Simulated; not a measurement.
# Bi2O6Tl, r2SCAN: a self-consistent calculation at fixed positions

Program: an electronic-structure code (development build), plane waves with its own PAW datasets. The cell is a known structure type with other elements put in, at an estimated volume. It was generated, and needn't be a real material.

## Input

Lengths are in Å, energies in eV and positions fractional. Keys for the starting density, mixing and convergence are left out.

```yaml
crystal:
  lattice:
    - [3.454953, 2.015557, 0.0]
    - [3.454953, -2.015557, 0.0]
    - [0.027209, 0.0, -9.743409]
  atoms:
    - { symbol: Bi, position: [0.631, 0.695, 0.642] }
    - { symbol: Bi, position: [0.305, 0.369, 0.358] }
    - { symbol: O, position: [0.579, 0.749, 0.987] }
    - { symbol: O, position: [0.251, 0.421, 0.013] }
    - { symbol: O, position: [0.659, 0.659, 0.416] }
    - { symbol: O, position: [0.341, 0.341, 0.584] }
    - { symbol: O, position: [0.0, 0.0, 0.803] }
    - { symbol: O, position: [0.0, 0.0, 0.197] }
    - { symbol: Tl, position: [0.0, 0.0, 0.0] }
kpoints:
  mp_grid: { grid: [5, 5, 2], shift: [0.5, 0.5, 0.5] }
magnetization:
  spin_polarized: false
scf:
  occupations: { method: gaussian, width: 0.0649 }
  lower_state_search: "off"
hamiltonian:
  pseudopotentials: { kind: paw }
  xc: r2scan
basis:
  ecutwfc: 500
```

## Result

- Free energy: -39678.5337 eV per cell, -4408.7260 eV per atom (its zero depends on the PAW datasets)
- Energy extrapolated to zero smearing: -39678.5275 eV per cell
- Valence electrons: 79
- k-points at the start of the run: 15
- Spin: not polarised

Electrons near each atom are the smooth valence density's integral over a sphere (radii in Å: Bi 1.40, O 0.95, Tl 1.40). The spheres may overlap, only waves up to 11 Å⁻¹ are summed, and the values aren't ionic charges.

| Atom | Electrons |
|---|---|
| Bi 1 | 12.56 |
| Bi 2 | 12.56 |
| O 3 | 5.46 |
| O 4 | 5.46 |
| O 5 | 5.70 |
| O 6 | 5.70 |
| O 7 | 5.61 |
| O 8 | 5.61 |
| Tl 9 | 11.93 |

Long-wave Fourier components of the smooth valence density, as its integral over the cell times exp(-iG·r), in electrons:

| h k l | d, Å | Re | Im |
|---|---|---|---|
| 0 0 1 | 9.743 | 0.17 | 0.00 |
| 0 0 2 | 4.872 | 12.1 | 0.00 |
| 0 1 0 | 3.482 | -1.24 | 4.33 |
| 1 0 0 | 3.482 | -1.24 | -4.33 |
| 1 1 0 | 3.455 | 0.57 | 0.00 |
| 0 1 1 | 3.280 | 8.73 | 3.89 |
| 1 0 1 | 3.280 | 8.73 | -3.89 |
| 0 1 -1 | 3.277 | 24.0 | -1.24 |
| 1 0 -1 | 3.277 | 24.0 | 1.24 |
| 1 1 1 | 3.259 | 22.4 | 0.00 |
| 1 1 -1 | 3.253 | 6.45 | 0.00 |
| 0 0 3 | 3.248 | 23.3 | 0.00 |
| 0 1 2 | 2.835 | -0.19 | -0.03 |
| 1 0 2 | 2.835 | -0.19 | 0.03 |

This state isn't known to be the ground state.
